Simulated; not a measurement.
# Rh, r2SCAN: a self-consistent calculation at fixed positions

Program: an electronic-structure code (development build), plane waves with its own PAW datasets. The system is an isolated atom, molecule or cluster in a periodic box.

## Input

Lengths are in Å, energies in eV and positions fractional. Keys for the starting density, mixing and convergence are left out.

```yaml
crystal:
  lattice:
    - [9.585907, 0.0, 0.0]
    - [0.0, 9.585907, 0.0]
    - [0.0, 0.0, 9.585907]
  atoms:
    - { symbol: Rh, position: [0.5, 0.5, 0.5], spin: 3.0 }
kpoints:
  mp_grid: { grid: [1, 1, 1], shift: [0.0, 0.0, 0.0] }
magnetization:
  spin_polarized: true
scf:
  occupations: { method: gaussian, width: 0.0102 }
hamiltonian:
  pseudopotentials: { kind: paw }
  xc: r2scan
basis:
  ecutwfc: 500
```

## Result

- Free energy: -6409.8370 eV per cell, -6409.8370 eV per atom (its zero depends on the PAW datasets)
- Energy extrapolated to zero smearing: -6409.8370 eV per cell
- Valence electrons: 17
- k-points at the start of the run: 1
- Spin: collinear
- Total spin moment of the cell: about 3.0 μB

Electrons near each atom are the smooth valence density's integral over a sphere (radii in Å: Rh 1.40). The spheres may overlap, only waves up to 11 Å⁻¹ are summed, and the values aren't ionic charges. The spin moments are the program's own, from other spheres that don't overlap.

| Atom | Electrons | Spin moment, μB |
|---|---|---|
| Rh 1 | 15.59 | 3.00 |

Long-wave Fourier components of the smooth valence density, as its integral over the cell times exp(-iG·r), in electrons:

| h k l | d, Å | Re | Im |
|---|---|---|---|
| 0 0 1 | 9.586 | -16.1 | 0.00 |
| 0 1 0 | 9.586 | -16.1 | 0.00 |
| 1 0 0 | 9.586 | -16.1 | 0.00 |
| 0 1 1 | 6.778 | 15.3 | 0.00 |
| 0 1 -1 | 6.778 | 15.3 | 0.00 |
| 1 0 1 | 6.778 | 15.3 | 0.00 |
| 1 0 -1 | 6.778 | 15.3 | 0.00 |
| 1 1 0 | 6.778 | 15.3 | 0.00 |
| 1 -1 0 | 6.778 | 15.3 | 0.00 |
| 1 1 1 | 5.534 | -14.6 | 0.00 |
| 1 1 -1 | 5.534 | -14.6 | 0.00 |
| 1 -1 1 | 5.534 | -14.6 | 0.00 |
| 1 -1 -1 | 5.534 | -14.6 | 0.00 |
| 0 0 2 | 4.793 | 13.9 | 0.00 |

This state isn't known to be the ground state.
